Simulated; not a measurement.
# As2Ge2, PBE: a self-consistent calculation at fixed positions

Program: an electronic-structure code (development build), plane waves with its own PAW datasets. The cell is strained, with displaced atoms. It was generated, and needn't be a real material.

## Input

Lengths are in Å, energies in eV and positions fractional. Keys for the starting density, mixing and convergence are left out.

```yaml
crystal:
  lattice:
    - [-1.836678, 5.463668, 2.880746]
    - [3.696207, 0.009412, -0.00343]
    - [1.855502, 1.834274, -2.893696]
  atoms:
    - { symbol: As, position: [0.210054, 0.33199, 0.421772] }
    - { symbol: As, position: [0.706174, 0.520704, 0.843217] }
    - { symbol: Ge, position: [0.019045, 0.020252, 0.925083] }
    - { symbol: Ge, position: [0.512304, 0.977964, 0.52694] }
kpoints:
  mp_grid: { grid: [3, 6, 5], shift: [0.0, 0.0, 0.0] }
magnetization:
  spin_polarized: false
scf:
  occupations: { method: fermi_dirac }
  lower_state_search: "off"
hamiltonian:
  pseudopotentials: { kind: paw }
  xc: pbe
basis:
  ecutwfc: 420
```

## Result

- Free energy: -18299.6643 eV per cell, -4574.9161 eV per atom (its zero depends on the PAW datasets)
- Energy extrapolated to zero smearing: -18299.6423 eV per cell
- Valence electrons: 58
- k-points at the start of the run: 46
- Spin: not polarised

Electrons near each atom are the smooth valence density's integral over a sphere (radii in Å: As 1.40, Ge 1.40). The spheres may overlap, only waves up to 11 Å⁻¹ are summed, and the values aren't ionic charges.

| Atom | Electrons |
|---|---|
| As 1 | 14.46 |
| As 2 | 14.29 |
| Ge 3 | 13.38 |
| Ge 4 | 13.09 |

Long-wave Fourier components of the smooth valence density, as its integral over the cell times exp(-iG·r), in electrons:

| h k l | d, Å | Re | Im |
|---|---|---|---|
| 1 0 0 | 6.160 | -0.34 | -0.62 |
| 0 0 1 | 3.411 | -4.55 | 10.3 |
| 0 1 1 | 3.180 | -7.12 | 6.23 |
| 1 -1 0 | 3.165 | 11.9 | -0.17 |
| 1 -1 -1 | 3.116 | 3.09 | -16.2 |
| 0 1 0 | 3.111 | 4.22 | -7.52 |
| 1 0 1 | 3.090 | 2.02 | 11.7 |
| 2 0 0 | 3.080 | 1.50 | -14.1 |
| 1 0 -1 | 2.889 | 26.0 | 12.6 |
| 1 1 1 | 2.603 | 34.5 | -0.82 |
| 2 -1 0 | 2.590 | 31.9 | -2.59 |
| 1 1 0 | 2.504 | -7.46 | -9.07 |
| 2 -1 -1 | 2.502 | 2.60 | 1.31 |
| 2 0 1 | 2.382 | 4.58 | 3.20 |

This state isn't known to be the ground state.
